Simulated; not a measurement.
# SBeO4, a composed functional: a self-consistent calculation at fixed positions

Program: an electronic-structure code (development build), plane waves with its own PAW datasets. The cell is strained, with displaced atoms. It was generated, and needn't be a real material.

## Input

Lengths are in Å, energies in eV and positions fractional. Keys for the starting density, mixing and convergence are left out.

```yaml
crystal:
  lattice:
    - [-0.112577, 4.553205, -0.011075]
    - [4.476828, -0.112577, 0.106307]
    - [2.100442, 2.228824, -3.365289]
  atoms:
    - { symbol: S, position: [0.976662, 0.999266, 0.038275] }
    - { symbol: Be, position: [0.730736, 0.22199, 0.465481] }
    - { symbol: O, position: [0.352506, 0.998496, 0.782892] }
    - { symbol: O, position: [0.956345, 0.078717, 0.292393] }
    - { symbol: O, position: [0.948592, 0.257107, 0.688785] }
    - { symbol: O, position: [0.73891, 0.640992, 0.262159] }
kpoints:
  mp_grid: { grid: [3, 3, 3], shift: [0, 0, 0] }
magnetization:
  spin_polarized: false
scf:
  occupations: { method: fermi_dirac }
hamiltonian:
  pseudopotentials: { kind: paw }
  xc:
    exchange: pbe
    correlation: pbe
    exx: { coeff: 0.303, omega: 0.326 }
basis:
  ecutwfc: 420
```

## Result

The hybrid ran on the mesh above. Its free energy and density were then corrected to a 5×5×5 mesh, by adding the change that a PBE run showed between the two meshes.

- Free energy: -3262.2244 eV per cell, -543.7041 eV per atom (its zero depends on the PAW datasets)
- Valence electrons: 32
- k-points at the start of the run: 14
- Spin: not polarised

Electrons near each atom are the smooth valence density's integral over a sphere (radii in Å: S 1.32, Be 1.31, O 0.95). The spheres may overlap, only waves up to 11 Å⁻¹ are summed, and the values aren't ionic charges.

| Atom | Electrons |
|---|---|
| S 1 | 10.38 |
| Be 2 | 5.73 |
| O 3 | 6.03 |
| O 4 | 6.40 |
| O 5 | 5.87 |
| O 6 | 6.05 |

Long-wave Fourier components of the smooth valence density, as the integral over the cell of the density times exp(-iG·r), in electrons:

| h k l | d, Å | Re | Im |
|---|---|---|---|
| 0 1 0 | 3.822 | 9.28 | -4.18 |
| 1 0 1 | 3.790 | 8.40 | -5.99 |
| 1 0 0 | 3.779 | 9.09 | 5.12 |
| 0 1 1 | 3.659 | 8.97 | 5.85 |
| 0 0 1 | 3.410 | -0.48 | -0.90 |
| 1 -1 0 | 3.270 | 4.58 | 1.62 |
| 1 1 1 | 3.112 | 3.55 | -1.58 |
| 1 -1 1 | 2.405 | 0.81 | -12.0 |
| 1 1 0 | 2.335 | 1.23 | -9.59 |
| 1 -1 -1 | 2.318 | 0.23 | 7.07 |
| 2 0 1 | 2.275 | -4.33 | 1.83 |
| 1 1 2 | 2.264 | 1.50 | 7.84 |
| 0 2 1 | 2.234 | -3.87 | -0.12 |
| 0 1 -1 | 2.066 | -3.03 | -0.50 |

This state isn't known to be the ground state.
